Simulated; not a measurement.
# Sb2Nb2, PBEsol: a self-consistent calculation at fixed positions

Program: an electronic-structure code (development build), plane waves with its own PAW datasets. The cell is a known structure type with other elements put in, then strained and with its atoms displaced. It was generated, and needn't be a real material.

## Input

Lengths are in Å, energies in eV and positions fractional. Keys for the starting density, mixing and convergence are left out.

```yaml
crystal:
  lattice:
    - [-0.044958, 3.728668, -0.002477]
    - [3.672944, -0.044958, 0.044093]
    - [1.739391, 1.846045, -6.273479]
  atoms:
    - { symbol: Sb, position: [0.409205, 0.408579, 0.165981] }
    - { symbol: Sb, position: [0.15641, 0.664863, 0.666268] }
    - { symbol: Nb, position: [0.014632, 0.977343, 0.996138] }
    - { symbol: Nb, position: [0.758077, 0.257643, 0.503106] }
kpoints:
  mp_grid: { grid: [5, 5, 3], shift: [0.5, 0.5, 0.5] }
magnetization:
  spin_polarized: false
scf:
  occupations: { method: methfessel_paxton, width: 0.013 }
  lower_state_search: "off"
hamiltonian:
  pseudopotentials: { kind: paw }
  xc: pbesol
basis:
  ecutwfc: 420
```

## Result

- Free energy: -21807.8054 eV per cell, -5451.9514 eV per atom (its zero depends on the PAW datasets)
- Energy extrapolated to zero smearing: -21807.8054 eV per cell
- Valence electrons: 56
- k-points at the start of the run: 38
- Spin: not polarised

Electrons near each atom are the smooth valence density's integral over a sphere (radii in Å: Sb 1.40, Nb 1.40). The spheres may overlap, only waves up to 11 Å⁻¹ are summed, and the values aren't ionic charges.

| Atom | Electrons |
|---|---|
| Sb 1 | 13.38 |
| Sb 2 | 13.43 |
| Nb 3 | 11.32 |
| Nb 4 | 11.30 |

Long-wave Fourier components of the smooth valence density, as its integral over the cell times exp(-iG·r), in electrons:

| h k l | d, Å | Re | Im |
|---|---|---|---|
| 0 0 1 | 6.293 | 0.02 | 0.50 |
| 1 0 1 | 3.575 | 2.84 | 5.09 |
| 1 0 0 | 3.574 | 5.48 | -6.57 |
| 0 1 0 | 3.547 | -6.04 | -3.57 |
| 0 1 1 | 3.502 | -5.42 | 4.93 |
| 0 0 2 | 3.147 | 5.02 | -15.9 |
| 0 1 -1 | 2.796 | 15.1 | -1.35 |
| 1 0 2 | 2.788 | -2.07 | 13.6 |
| 1 0 -1 | 2.785 | -2.03 | -15.7 |
| 0 1 2 | 2.731 | 13.0 | 3.49 |
| 1 -1 0 | 2.648 | -0.15 | -1.79 |
| 1 1 1 | 2.585 | 0.01 | 1.29 |
| 1 -1 1 | 2.457 | 18.0 | -13.8 |
| 1 -1 -1 | 2.425 | 17.0 | 11.5 |

This state isn't known to be the ground state.
